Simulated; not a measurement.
# Au2LuSi2, r2SCAN: a self-consistent calculation at fixed positions

Program: an electronic-structure code (development build), plane waves with its own PAW datasets. The cell is a known structure type with other elements put in, at an estimated volume. It was generated, and needn't be a real material.

## Input

Lengths are in Å, energies in eV and positions fractional. Keys for the starting density, mixing and convergence are left out.

```yaml
crystal:
  lattice:
    - [0.0, 4.293705, 0.0]
    - [4.293705, 0.0, 0.0]
    - [2.146852, 2.146852, -5.144555]
  atoms:
    - { symbol: Au, position: [0.75, 0.25, 0.5] }
    - { symbol: Au, position: [0.25, 0.75, 0.5] }
    - { symbol: Lu, position: [0.0, 0.0, 0.0] }
    - { symbol: Si, position: [0.39, 0.39, 0.22] }
    - { symbol: Si, position: [0.61, 0.61, 0.78] }
kpoints:
  mp_grid: { grid: [5, 5, 4], shift: [0.0, 0.0, 0.5] }
magnetization:
  spin_polarized: false
scf:
  occupations: { method: fermi_dirac }
  lower_state_search: "off"
hamiltonian:
  pseudopotentials: { kind: paw }
  xc: r2scan
basis:
  ecutwfc: 500
```

## Result

- Free energy: -42351.1901 eV per cell, -8470.2380 eV per atom (its zero depends on the PAW datasets)
- Energy extrapolated to zero smearing: -42351.1771 eV per cell
- Valence electrons: 71
- k-points at the start of the run: 30
- Spin: not polarised

Electrons near each atom are the smooth valence density's integral over a sphere (radii in Å: Au 1.40, Lu 1.40, Si 1.40). The spheres may overlap, only waves up to 11 Å⁻¹ are summed, and the values aren't ionic charges.

| Atom | Electrons |
|---|---|
| Au 1 | 18.02 |
| Au 2 | 18.02 |
| Lu 3 | 22.67 |
| Si 4 | 3.56 |
| Si 5 | 3.56 |

Long-wave Fourier components of the smooth valence density, as its integral over the cell times exp(-iG·r), in electrons:

| h k l | d, Å | Re | Im |
|---|---|---|---|
| 0 0 1 | 5.145 | -9.49 | 0.00 |
| 0 1 0 | 3.962 | 16.6 | 0.00 |
| 0 1 1 | 3.962 | 16.6 | 0.00 |
| 1 0 0 | 3.962 | 16.6 | 0.00 |
| 1 0 1 | 3.962 | 16.6 | 0.00 |
| 1 -1 0 | 3.036 | -4.34 | 0.00 |
| 1 1 1 | 3.036 | -4.35 | 0.00 |
| 0 1 2 | 2.680 | 16.5 | 0.00 |
| 0 1 -1 | 2.680 | 16.5 | 0.00 |
| 1 0 2 | 2.680 | 16.5 | 0.00 |
| 1 0 -1 | 2.680 | 16.5 | 0.00 |
| 1 -1 1 | 2.615 | 36.4 | 0.00 |
| 1 -1 -1 | 2.615 | 36.4 | 0.00 |
| 1 1 0 | 2.615 | 36.4 | 0.00 |

This state isn't known to be the ground state.
